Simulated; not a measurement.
# ZnO4C4H4, PBE: a self-consistent calculation at fixed positions

Program: an electronic-structure code (development build), plane waves with its own PAW datasets. The cell is strained, with displaced atoms. It was generated, and needn't be a real material.

## Input

Lengths are in Å, energies in eV and positions fractional. Keys for the starting density, mixing and convergence are left out.

```yaml
crystal:
  lattice:
    - [3.563183, 2.836098, 0.028164]
    - [3.69955, -3.008941, -0.056446]
    - [1.922905, -0.129072, -5.66355]
  atoms:
    - { symbol: Zn, position: [0.999297, 0.997324, 0.005525] }
    - { symbol: O, position: [0.813777, 0.201392, 0.742788] }
    - { symbol: O, position: [0.793711, 0.193442, 0.251342] }
    - { symbol: C, position: [0.404678, 0.403217, 0.581374] }
    - { symbol: C, position: [0.574523, 0.607105, 0.426859] }
    - { symbol: H, position: [0.215368, 0.544995, 0.672049] }
    - { symbol: H, position: [0.463701, 0.778701, 0.329817] }
    - { symbol: H, position: [0.295752, 0.298982, 0.501891] }
    - { symbol: H, position: [0.689879, 0.689376, 0.496115] }
    - { symbol: C, position: [0.540696, 0.190007, 0.753805] }
    - { symbol: C, position: [0.804711, 0.46705, 0.235989] }
    - { symbol: O, position: [0.400752, 0.017481, 0.897398] }
    - { symbol: O, position: [0.977814, 0.585676, 0.103082] }
kpoints:
  mp_grid: { grid: [4, 4, 3], shift: [0.0, 0.0, 0.5] }
magnetization:
  spin_polarized: false
scf:
  occupations: { method: fermi_dirac }
  lower_state_search: "off"
hamiltonian:
  pseudopotentials: { kind: paw }
  xc: pbe
basis:
  ecutwfc: 420
```

## Result

- Free energy: -6652.5280 eV per cell, -511.7329 eV per atom (its zero depends on the PAW datasets)
- Energy extrapolated to zero smearing: -6652.5280 eV per cell
- Valence electrons: 56
- k-points at the start of the run: 26
- Spin: not polarised

Electrons near each atom are the smooth valence density's integral over a sphere (radii in Å: Zn 1.40, O 0.95, C 1.06, H 0.66). The spheres may overlap, only waves up to 11 Å⁻¹ are summed, and the values aren't ionic charges.

| Atom | Electrons |
|---|---|
| Zn 1 | 12.39 |
| O 2 | 6.06 |
| O 3 | 5.97 |
| C 4 | 5.20 |
| C 5 | 5.20 |
| H 6 | 0.85 |
| H 7 | 1.04 |
| H 8 | 0.95 |
| H 9 | 1.10 |
| C 10 | 6.26 |
| C 11 | 6.22 |
| O 12 | 6.18 |
| O 13 | 6.28 |

Long-wave Fourier components of the smooth valence density, as its integral over the cell times exp(-iG·r), in electrons:

| h k l | d, Å | Re | Im |
|---|---|---|---|
| 0 0 1 | 5.654 | 10.8 | -0.24 |
| 0 1 0 | 4.527 | 6.04 | -9.97 |
| 1 0 0 | 4.372 | 5.89 | 9.77 |
| 0 1 1 | 4.029 | 21.1 | 9.14 |
| 1 0 1 | 3.817 | 21.3 | -8.86 |
| 1 1 1 | 3.476 | -3.99 | -0.40 |
| 1 1 0 | 3.432 | 10.3 | -0.44 |
| 1 0 -1 | 3.186 | 8.32 | 5.81 |
| 0 1 -1 | 3.186 | 7.92 | -5.50 |
| 1 -1 0 | 2.919 | -2.09 | -2.03 |
| 0 0 2 | 2.827 | 1.21 | -1.20 |
| 0 1 2 | 2.702 | 3.98 | 18.2 |
| 1 1 2 | 2.643 | 5.43 | -0.69 |
| 1 -1 -1 | 2.625 | -1.71 | -5.43 |

This state isn't known to be the ground state.
